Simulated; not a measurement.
# B4Co2Tb2, PBE: a self-consistent calculation at fixed positions

Program: an electronic-structure code (development build), plane waves with its own PAW datasets. The cell is a known structure type with other elements put in, then strained and with its atoms displaced. It was generated, and needn't be a real material.

## Input

Lengths are in Å, energies in eV and positions fractional. Keys for the starting density, mixing and convergence are left out.

```yaml
crystal:
  lattice:
    - [3.638744, -0.001593, -0.012326]
    - [1.822592, -7.232921, -0.017443]
    - [0.012136, -0.005495, -3.538764]
  atoms:
    - { symbol: B, position: [0.715218, 0.468388, 0.813722] }
    - { symbol: B, position: [0.270892, 0.488939, 0.261491] }
    - { symbol: Co, position: [0.303394, 0.367155, 0.725837] }
    - { symbol: Co, position: [0.675849, 0.630781, 0.248358] }
    - { symbol: Tb, position: [0.128918, 0.78106, 0.679477] }
    - { symbol: Tb, position: [0.847106, 0.179633, 0.265418] }
    - { symbol: B, position: [0.466319, 0.121925, 0.686971] }
    - { symbol: B, position: [0.552983, 0.900943, 0.262116] }
kpoints:
  mp_grid: { grid: [5, 3, 5], shift: [0.0, 0.5, 0.5] }
magnetization:
  spin_polarized: false
scf:
  occupations: { method: fermi_dirac }
  lower_state_search: "off"
hamiltonian:
  pseudopotentials: { kind: paw }
  xc: pbe
basis:
  ecutwfc: 420
```

## Result

- Free energy: -30752.7784 eV per cell, -3844.0973 eV per atom (its zero depends on the PAW datasets)
- Energy extrapolated to zero smearing: -30752.0762 eV per cell
- Valence electrons: 84
- k-points at the start of the run: 38
- Spin: not polarised

Electrons near each atom are the smooth valence density's integral over a sphere (radii in Å: B 1.15, Co 1.39, Tb 1.40). The spheres may overlap, only waves up to 11 Å⁻¹ are summed, and the values aren't ionic charges.

| Atom | Electrons |
|---|---|
| B 1 | 3.06 |
| B 2 | 3.10 |
| Co 3 | 18.01 |
| Co 4 | 17.55 |
| Tb 5 | 17.16 |
| Tb 6 | 17.28 |
| B 7 | 3.08 |
| B 8 | 2.76 |

Long-wave Fourier components of the smooth valence density, as its integral over the cell times exp(-iG·r), in electrons:

| h k l | d, Å | Re | Im |
|---|---|---|---|
| 0 1 0 | 7.232 | -12.2 | 0.17 |
| 0 2 0 | 3.616 | -19.2 | -4.43 |
| 0 0 1 | 3.539 | -9.12 | -1.67 |
| 1 1 0 | 3.530 | 10.4 | 4.67 |
| 1 0 0 | 3.528 | 1.90 | 0.77 |
| 0 1 1 | 3.183 | -1.85 | -5.18 |
| 0 1 -1 | 3.175 | -0.69 | 0.70 |
| 1 2 0 | 2.906 | 20.7 | 1.54 |
| 1 -1 0 | 2.903 | 9.98 | 1.94 |
| 0 2 1 | 2.533 | -27.1 | -5.07 |
| 0 2 -1 | 2.525 | 37.1 | 0.50 |
| 1 1 1 | 2.508 | -29.2 | -7.54 |
| 1 0 1 | 2.506 | 31.3 | 6.45 |
| 1 0 -1 | 2.491 | -36.3 | 2.68 |

This state isn't known to be the ground state.
